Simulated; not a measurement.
# Pd8As16, PBE: a self-consistent calculation at fixed positions

Program: an electronic-structure code (development build), plane waves with its own PAW datasets. The cell is a slab in vacuum. It was generated, and needn't be a real material.

## Input

Lengths are in Å, energies in eV and positions fractional. Keys for the starting density, mixing and convergence are left out.

```yaml
crystal:
  lattice:
    - [5.979637, 0.0, 0.0]
    - [-0.102621, 6.067346, 0.0]
    - [0.0, 0.0, 27.84987861]
  atoms:
    - { symbol: Pd, position: [0.997719, 0.970011, 0.3835299], spin: 1.0 }
    - { symbol: Pd, position: [0.981969, 0.959676, 0.590214], spin: 1.0 }
    - { symbol: Pd, position: [0.494328, 0.991156, 0.48423297], spin: -1.0 }
    - { symbol: Pd, position: [0.441218, 0.941234, 0.69479221], spin: 1.0 }
    - { symbol: Pd, position: [0.487296, 0.473257, 0.38715589], spin: -1.0 }
    - { symbol: Pd, position: [0.500553, 0.462661, 0.59348668], spin: -1.0 }
    - { symbol: Pd, position: [0.955218, 0.452211, 0.48303154], spin: 1.0 }
    - { symbol: Pd, position: [0.9751, 0.45683, 0.6916046], spin: 1.0 }
    - { symbol: As, position: [0.33353, 0.34386, 0.45726678] }
    - { symbol: As, position: [0.34777, 0.325811, 0.66980178] }
    - { symbol: As, position: [0.098976, 0.586797, 0.36459696] }
    - { symbol: As, position: [0.080995, 0.592443, 0.56422874] }
    - { symbol: As, position: [0.874597, 0.121496, 0.31392858] }
    - { symbol: As, position: [0.852967, 0.101763, 0.50946039] }
    - { symbol: As, position: [0.600542, 0.876309, 0.41144404] }
    - { symbol: As, position: [0.570193, 0.840433, 0.61713766] }
    - { symbol: As, position: [0.636516, 0.611669, 0.30520779] }
    - { symbol: As, position: [0.59241, 0.599309, 0.51336938] }
    - { symbol: As, position: [0.835002, 0.356551, 0.40890142] }
    - { symbol: As, position: [0.85887, 0.357526, 0.61596575] }
    - { symbol: As, position: [0.112651, 0.847867, 0.45938057] }
    - { symbol: As, position: [0.084908, 0.823895, 0.66860903] }
    - { symbol: As, position: [0.34816, 0.104574, 0.36429313] }
    - { symbol: As, position: [0.372607, 0.100144, 0.56604044] }
kpoints:
  mp_grid: { grid: [3, 3, 1], shift: [0.5, 0.0, 0.0] }
magnetization:
  spin_polarized: true
scf:
  occupations: { method: fermi_dirac }
hamiltonian:
  pseudopotentials: { kind: paw }
  xc: pbe
efield:
  axis: 3
  dipole_correction: true
  amplitude: 0.139
basis:
  ecutwfc: 420
```

## Result

- Free energy: -133477.7433 eV per cell, -5561.5726 eV per atom (its zero depends on the PAW datasets)
- Energy extrapolated to zero smearing: -133477.5259 eV per cell
- Valence electrons: 384
- k-points at the start of the run: 5
- Spin: collinear, with every site's spin moment under 0.01 μB

Electrons near each atom are the smooth valence density's integral over a sphere (radii in Å: Pd 1.40, As 1.40). The spheres may overlap, only waves up to 11 Å⁻¹ are summed, and the values aren't ionic charges.

| Atom | Electrons |
|---|---|
| Pd 1 | 17.87 |
| Pd 2 | 17.53 |
| Pd 3 | 17.82 |
| Pd 4 | 17.33 |
| Pd 5 | 17.78 |
| Pd 6 | 17.71 |
| Pd 7 | 17.79 |
| Pd 8 | 17.38 |
| As 9 | 14.27 |
| As 10 | 13.97 |
| As 11 | 14.03 |
| As 12 | 14.13 |
| As 13 | 13.82 |
| As 14 | 14.30 |
| As 15 | 14.31 |
| As 16 | 14.19 |
| As 17 | 13.60 |
| As 18 | 14.06 |
| As 19 | 14.46 |
| As 20 | 14.35 |
| As 21 | 14.17 |
| As 22 | 14.12 |
| As 23 | 14.19 |
| As 24 | 14.18 |

Long-wave Fourier components of the smooth valence density, as the integral over the cell of the density times exp(-iG·r), in electrons:

| h k l | d, Å | Re | Im |
|---|---|---|---|
| 0 0 1 | 27.850 | -283 | 11.9 |
| 0 0 2 | 13.925 | 75.9 | -2.71 |
| 0 0 3 | 9.283 | 62.3 | -18.5 |
| 0 0 4 | 6.963 | -61.7 | 24.1 |
| 0 1 0 | 6.067 | -1.61 | -4.67 |
| 1 0 0 | 5.979 | 2.88 | 1.67 |
| 0 1 1 | 5.928 | -4.24 | 4.09 |
| 0 1 -1 | 5.928 | 4.61 | 6.49 |
| 1 0 1 | 5.846 | 20.0 | -2.09 |
| 1 0 -1 | 5.846 | -21.9 | -1.39 |
| 0 0 5 | 5.570 | 0.54 | -4.83 |
| 0 1 2 | 5.562 | 8.35 | -1.99 |
| 0 1 -2 | 5.562 | -3.77 | -8.70 |
| 1 0 2 | 5.494 | -13.8 | 5.26 |

This state isn't known to be the ground state.
